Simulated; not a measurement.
# Mg2Cr4O8, PBE: a self-consistent calculation at fixed positions

Program: an electronic-structure code (development build), plane waves with its own PAW datasets. The cell is strained, with displaced atoms. It was generated, and needn't be a real material.

## Input

Lengths are in Å, energies in eV and positions fractional. Keys for the starting density, mixing and convergence are left out.

```yaml
crystal:
  lattice:
    - [2.857305, 0.053202, -0.059597]
    - [1.340115, -4.784101, -0.079418]
    - [0.202314, -0.101217, -9.663646]
  atoms:
    - { symbol: Mg, position: [0.11543, 0.776388, 0.752498] }
    - { symbol: Mg, position: [0.883627, 0.222464, 0.248791] }
    - { symbol: Cr, position: [0.355274, 0.277913, 0.919299] }
    - { symbol: Cr, position: [0.637382, 0.749415, 0.426398] }
    - { symbol: Cr, position: [0.629412, 0.725681, 0.079566] }
    - { symbol: Cr, position: [0.370714, 0.265139, 0.565553] }
    - { symbol: O, position: [0.982662, 0.987825, 0.002616] }
    - { symbol: O, position: [0.011233, 0.998726, 0.492158] }
    - { symbol: O, position: [0.461028, 0.077795, 0.75928] }
    - { symbol: O, position: [0.557006, 0.943554, 0.246654] }
    - { symbol: O, position: [0.235093, 0.479791, 0.386261] }
    - { symbol: O, position: [0.735133, 0.551049, 0.882521] }
    - { symbol: O, position: [0.760685, 0.509138, 0.61694] }
    - { symbol: O, position: [0.263654, 0.452954, 0.118793] }
kpoints:
  mp_grid: { grid: [6, 4, 2], shift: [0.0, 0.5, 0.5] }
magnetization:
  spin_polarized: false
scf:
  occupations: { method: fermi_dirac, width: 0.0472 }
  lower_state_search: "off"
hamiltonian:
  pseudopotentials: { kind: paw }
  xc: pbe
basis:
  ecutwfc: 420
```

## Result

- Free energy: -21902.5084 eV per cell, -1564.4649 eV per atom (its zero depends on the PAW datasets)
- Energy extrapolated to zero smearing: -21902.4429 eV per cell
- Valence electrons: 124
- k-points at the start of the run: 24
- Spin: not polarised

Electrons near each atom are the smooth valence density's integral over a sphere (radii in Å: Mg 1.40, Cr 1.40, O 0.95). The spheres may overlap, only waves up to 11 Å⁻¹ are summed, and the values aren't ionic charges.

| Atom | Electrons |
|---|---|
| Mg 1 | 9.41 |
| Mg 2 | 9.67 |
| Cr 3 | 14.11 |
| Cr 4 | 14.21 |
| Cr 5 | 14.12 |
| Cr 6 | 14.18 |
| O 7 | 5.69 |
| O 8 | 5.74 |
| O 9 | 5.77 |
| O 10 | 5.79 |
| O 11 | 5.74 |
| O 12 | 5.75 |
| O 13 | 5.73 |
| O 14 | 5.74 |

Long-wave Fourier components of the smooth valence density, as its integral over the cell times exp(-iG·r), in electrons:

| h k l | d, Å | Re | Im |
|---|---|---|---|
| 0 0 1 | 9.656 | -0.22 | -0.88 |
| 0 0 2 | 4.828 | 12.6 | 1.71 |
| 0 1 0 | 4.807 | -2.47 | -0.37 |
| 0 1 1 | 4.342 | 4.35 | -0.33 |
| 0 1 -1 | 4.266 | -6.91 | 2.26 |
| 0 1 2 | 3.445 | -6.88 | 1.59 |
| 0 1 -2 | 3.370 | -5.40 | -0.84 |
| 0 0 3 | 3.219 | -5.85 | -1.28 |
| 1 0 0 | 2.764 | -12.8 | 0.42 |
| 1 1 0 | 2.708 | -16.2 | 2.04 |
| 0 1 3 | 2.702 | 40.4 | 0.29 |
| 1 0 1 | 2.683 | 11.5 | 0.11 |
| 0 1 -3 | 2.648 | -41.1 | 2.92 |
| 1 1 1 | 2.640 | -9.00 | 0.19 |

This state isn't known to be the ground state.
